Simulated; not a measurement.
# C4Be6, a composed functional: a self-consistent calculation at fixed positions

Program: an electronic-structure code (development build), plane waves with its own PAW datasets. The cell is a known structure type with other elements put in, then strained and with its atoms displaced. It was generated, and needn't be a real material.

## Input

Lengths are in Å, energies in eV and positions fractional. Keys for the starting density, mixing and convergence are left out.

```yaml
crystal:
  lattice:
    - [2.584446, 0.017241, 0.001827]
    - [1.264278, -4.173922, -0.003218]
    - [-0.004497, -0.006273, -6.343309]
  atoms:
    - { symbol: C, position: [0.511148, 0.006842, 0.008005] }
    - { symbol: C, position: [0.486317, 0.012998, 0.508729] }
    - { symbol: Be, position: [0.139645, 0.750239, 0.952249] }
    - { symbol: Be, position: [0.871444, 0.251925, 0.451574] }
    - { symbol: Be, position: [0.872594, 0.246826, 0.053519] }
    - { symbol: Be, position: [0.132533, 0.742576, 0.549031] }
    - { symbol: C, position: [0.764033, 0.479002, 0.760995] }
    - { symbol: C, position: [0.246565, 0.513213, 0.240824] }
    - { symbol: Be, position: [0.443499, 0.096788, 0.75344] }
    - { symbol: Be, position: [0.555921, 0.90563, 0.251696] }
kpoints:
  mp_grid: { grid: [7, 4, 3], shift: [0.0, 0.0, 0.5] }
magnetization:
  spin_polarized: false
scf:
  occupations: { method: fermi_dirac, width: 0.0712 }
  lower_state_search: "off"
hamiltonian:
  pseudopotentials: { kind: paw }
  xc: { exchange: r2scan, correlation: pbesol }
basis:
  ecutwfc: 500
```

## Result

- Free energy: -1565.0746 eV per cell, -156.5075 eV per atom (its zero depends on the PAW datasets)
- Energy extrapolated to zero smearing: -1565.0435 eV per cell
- Valence electrons: 28
- k-points at the start of the run: 43
- Spin: not polarised

Electrons near each atom are the smooth valence density's integral over a sphere (radii in Å: C 1.06, Be 1.31). The spheres may overlap, only waves up to 11 Å⁻¹ are summed, and the values aren't ionic charges.

| Atom | Electrons |
|---|---|
| C 1 | 4.55 |
| C 2 | 4.52 |
| Be 3 | 3.13 |
| Be 4 | 3.20 |
| Be 5 | 3.39 |
| Be 6 | 2.95 |
| C 7 | 3.64 |
| C 8 | 3.65 |
| Be 9 | 3.46 |
| Be 10 | 3.36 |

Long-wave Fourier components of the smooth valence density, as its integral over the cell times exp(-iG·r), in electrons:

| h k l | d, Å | Re | Im |
|---|---|---|---|
| 0 0 1 | 6.343 | 0.47 | -0.03 |
| 0 1 0 | 4.182 | 2.10 | -0.58 |
| 0 1 1 | 3.495 | 0.30 | 0.11 |
| 0 1 -1 | 3.489 | -0.87 | 0.09 |
| 0 0 2 | 3.172 | 1.43 | -0.55 |
| 0 1 2 | 2.530 | 7.52 | -0.66 |
| 0 1 -2 | 2.525 | 7.47 | 0.32 |
| 1 0 0 | 2.478 | -3.74 | -0.05 |
| 1 1 0 | 2.460 | -3.62 | 0.20 |
| 1 0 -1 | 2.310 | 2.98 | 0.23 |
| 1 0 1 | 2.307 | -2.95 | 0.39 |
| 1 1 -1 | 2.294 | -2.98 | 0.26 |
| 1 1 1 | 2.293 | 3.10 | 0.14 |
| 0 0 3 | 2.114 | -0.47 | -0.01 |

This state isn't known to be the ground state.
